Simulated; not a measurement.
# Mn4Ge2O8, LDA +U: a self-consistent calculation at fixed positions

Program: an electronic-structure code (development build), plane waves with its own PAW datasets. The cell is a slab in vacuum. It was generated, and needn't be a real material.

## Input

Lengths are in Å, energies in eV and positions fractional. Keys for the starting density, mixing and convergence are left out.

```yaml
crystal:
  lattice:
    - [9.080312, 0.0, 0.0]
    - [0.146597, -5.167093, 0.0]
    - [0.0, 0.0, 18.5618281]
  atoms:
    - { symbol: Mn, position: [0.32305, 0.060488, 0.45864543], spin: 4.5 }
    - { symbol: Mn, position: [0.66564, 0.93342, 0.45829134], spin: 4.5 }
    - { symbol: Mn, position: [0.168711, 0.554607, 0.46259997], spin: -4.5 }
    - { symbol: Mn, position: [0.820084, 0.434768, 0.4600789], spin: -4.5 }
    - { symbol: Ge, position: [0.000812, 0.986124, 0.54207097] }
    - { symbol: Ge, position: [0.502828, 0.499854, 0.53322084] }
    - { symbol: O, position: [0.045616, 0.224997, 0.45938168] }
    - { symbol: O, position: [0.95427, 0.763798, 0.45792903] }
    - { symbol: O, position: [0.452177, 0.740901, 0.45964536] }
    - { symbol: O, position: [0.551718, 0.261446, 0.45845914] }
    - { symbol: O, position: [0.30901, 0.361915, 0.5376459] }
    - { symbol: O, position: [0.683163, 0.648034, 0.53953551] }
    - { symbol: O, position: [0.190876, 0.881797, 0.53732058] }
    - { symbol: O, position: [0.816664, 0.147957, 0.54154771] }
kpoints:
  mp_grid: { grid: [2, 4, 1], shift: [0.5, 0.5, 0.0] }
magnetization:
  spin_polarized: true
scf:
  occupations: { method: fermi_dirac }
  lower_state_search: "off"
hamiltonian:
  pseudopotentials: { kind: paw }
  xc: lda
  hubbard:
    projectors: all-electron-ortho-atomic
    sites: [{ species: Mn, l: d, u: 1.91, j: 0.59 }]
efield:
  axis: 3
  dipole_correction: true
basis:
  ecutwfc: 420
```

## Result

- Free energy: -28225.0116 eV per cell, -2016.0723 eV per atom (its zero depends on the PAW datasets)
- Energy extrapolated to zero smearing: -28224.9540 eV per cell
- Valence electrons: 136
- k-points at the start of the run: 4
- Spin: collinear
- Total spin moment of the cell: about 0.2 μB

Electrons near each atom are the smooth valence density's integral over a sphere (radii in Å: Mn 1.40, Ge 1.40, O 0.95). The spheres may overlap, only waves up to 11 Å⁻¹ are summed, and the values aren't ionic charges. The spin moments are the program's own, from other spheres that don't overlap.

| Atom | Electrons | Spin moment, μB |
|---|---|---|
| Mn 1 | 14.14 | 3.76 |
| Mn 2 | 14.15 | 3.73 |
| Mn 3 | 14.09 | -3.77 |
| Mn 4 | 14.02 | -3.90 |
| Ge 5 | 13.69 | 0.00 |
| Ge 6 | 13.78 | 0.00 |
| O 7 | 5.55 | -0.03 |
| O 8 | 5.56 | -0.03 |
| O 9 | 5.64 | 0.06 |
| O 10 | 5.63 | 0.07 |
| O 11 | 5.55 | 0.03 |
| O 12 | 5.58 | 0.01 |
| O 13 | 5.61 | -0.01 |
| O 14 | 5.55 | 0.00 |

Long-wave Fourier components of the smooth valence density, as its integral over the cell times exp(-iG·r), in electrons:

| h k l | d, Å | Re | Im |
|---|---|---|---|
| 0 0 1 | 18.562 | -130 | -8.50 |
| 0 0 2 | 9.281 | 114 | 15.9 |
| 1 0 0 | 9.077 | -0.35 | 0.09 |
| 1 0 1 | 8.154 | 0.54 | 1.02 |
| 1 0 -1 | 8.154 | 0.39 | -0.97 |
| 1 0 2 | 6.489 | -0.90 | -2.12 |
| 1 0 -2 | 6.489 | -0.62 | 1.43 |
| 0 0 3 | 6.187 | -90.8 | -21.3 |
| 0 1 0 | 5.167 | 0.90 | 0.23 |
| 1 0 3 | 5.112 | 1.37 | 2.98 |
| 1 0 -3 | 5.112 | 0.99 | -1.40 |
| 0 1 1 | 4.978 | -0.80 | 0.01 |
| 0 1 -1 | 4.978 | -0.40 | -0.50 |
| 0 0 4 | 4.641 | 62.9 | 24.4 |

This state isn't known to be the ground state.
